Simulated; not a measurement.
# Ag2Sc2O4, LDA: a self-consistent calculation at fixed positions

Program: an electronic-structure code (development build), plane waves with its own PAW datasets. The cell is strained, with displaced atoms. It was generated, and needn't be a real material.

## Input

Lengths are in Å, energies in eV and positions fractional. Keys for the starting density, mixing and convergence are left out.

```yaml
crystal:
  lattice:
    - [1.658506, 2.849901, 0.000847]
    - [-1.637182, 2.83759, -0.035437]
    - [0.139012, -0.07651, 12.605554]
  atoms:
    - { symbol: Ag, position: [0.339091, 0.370358, 0.244385] }
    - { symbol: Ag, position: [0.705183, 0.634452, 0.728853] }
    - { symbol: Sc, position: [0.044721, 0.996452, 0.999535] }
    - { symbol: Sc, position: [0.025428, 0.961531, 0.501104] }
    - { symbol: O, position: [0.350807, 0.319925, 0.076565] }
    - { symbol: O, position: [0.674368, 0.662956, 0.564838] }
    - { symbol: O, position: [0.308364, 0.365799, 0.413992] }
    - { symbol: O, position: [0.665312, 0.693825, 0.921803] }
kpoints:
  mp_grid: { grid: [6, 6, 2], shift: [0.0, 0.5, 0.0] }
magnetization:
  spin_polarized: false
scf:
  occupations: { method: fermi_dirac, width: 0.0642 }
  lower_state_search: "off"
hamiltonian:
  pseudopotentials: { kind: paw }
  xc: lda
basis:
  ecutwfc: 420
```

## Result

- Free energy: -21322.6462 eV per cell, -2665.3308 eV per atom (its zero depends on the PAW datasets)
- Energy extrapolated to zero smearing: -21322.6462 eV per cell
- Valence electrons: 84
- k-points at the start of the run: 36
- Spin: not polarised

Electrons near each atom are the smooth valence density's integral over a sphere (radii in Å: Ag 1.40, Sc 1.40, O 0.95). The spheres may overlap, only waves up to 11 Å⁻¹ are summed, and the values aren't ionic charges.

| Atom | Electrons |
|---|---|
| Ag 1 | 18.00 |
| Ag 2 | 17.94 |
| Sc 3 | 10.03 |
| Sc 4 | 10.14 |
| O 5 | 5.67 |
| O 6 | 5.73 |
| O 7 | 5.64 |
| O 8 | 5.62 |

Long-wave Fourier components of the smooth valence density, as the integral over the cell of the density times exp(-iG·r), in electrons:

| h k l | d, Å | Re | Im |
|---|---|---|---|
| 0 0 1 | 12.602 | -1.82 | -0.73 |
| 0 0 2 | 6.301 | -1.86 | -4.74 |
| 0 0 3 | 4.201 | 3.92 | 1.05 |
| 0 0 4 | 3.151 | 31.1 | 7.57 |
| 1 0 0 | 2.861 | -6.44 | -1.21 |
| 1 1 0 | 2.844 | -6.82 | 1.03 |
| 0 1 0 | 2.842 | -13.0 | 2.45 |
| 1 0 1 | 2.797 | -29.3 | 0.78 |
| 0 1 -1 | 2.787 | 26.7 | -4.41 |
| 1 0 -1 | 2.782 | 27.2 | -5.68 |
| 1 1 -1 | 2.781 | -28.0 | 3.70 |
| 1 1 1 | 2.767 | 28.0 | -3.16 |
| 0 1 1 | 2.757 | -21.5 | -2.16 |
| 1 0 2 | 2.618 | 17.9 | -1.08 |

This state isn't known to be the ground state.
